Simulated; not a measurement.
# Hf, PBEsol: a self-consistent calculation at fixed positions

Program: an electronic-structure code (development build), plane waves with its own PAW datasets. The system is an isolated atom, molecule or cluster in a periodic box.

## Input

Lengths are in Å, energies in eV and positions fractional. Keys for the starting density, mixing and convergence are left out.

```yaml
crystal:
  lattice:
    - [11.509549, 0.0, 0.0]
    - [0.0, 10.480371, 0.0]
    - [0.0, 0.0, 9.521255]
  atoms:
    - { symbol: Hf, position: [0.168145, 0.849573, 0.917251] }
kpoints:
  mp_grid: { grid: [1, 1, 1], shift: [0.0, 0.0, 0.0] }
magnetization:
  spin_polarized: false
scf:
  occupations: { method: fermi_dirac }
  lower_state_search: "off"
hamiltonian:
  pseudopotentials: { kind: paw }
  xc: pbesol
basis:
  ecutwfc: 420
```

## Result

- Free energy: -15590.6389 eV per cell, -15590.6389 eV per atom (its zero depends on the PAW datasets)
- Energy extrapolated to zero smearing: -15590.3888 eV per cell
- Valence electrons: 26
- k-points at the start of the run: 1
- Spin: not polarised

Electrons near each atom are the smooth valence density's integral over a sphere (radii in Å: Hf 1.40). The spheres may overlap, only waves up to 11 Å⁻¹ are summed, and the values aren't ionic charges.

| Atom | Electrons |
|---|---|
| Hf 1 | 23.67 |

Long-wave Fourier components of the smooth valence density, as its integral over the cell times exp(-iG·r), in electrons:

| h k l | d, Å | Re | Im |
|---|---|---|---|
| 1 0 0 | 11.509 | 12.3 | -21.8 |
| 0 1 0 | 10.480 | 14.6 | 20.2 |
| 0 0 1 | 9.521 | 21.4 | 12.2 |
| 1 1 0 | 7.749 | 23.9 | -2.67 |
| 1 -1 0 | 7.749 | -10.0 | -21.8 |
| 1 0 1 | 7.336 | 20.5 | -12.2 |
| 1 0 -1 | 7.336 | -0.13 | -23.8 |
| 0 1 1 | 7.047 | 2.50 | 23.5 |
| 0 1 -1 | 7.047 | 21.6 | 9.76 |
| 1 1 1 | 6.010 | 21.0 | 9.11 |
| 1 1 -1 | 6.010 | 18.5 | -13.5 |
| 1 -1 1 | 6.010 | 2.04 | -22.8 |
| 1 -1 -1 | 6.010 | -18.7 | -13.3 |
| 2 0 0 | 5.755 | -11.7 | -19.4 |

This state isn't known to be the ground state.
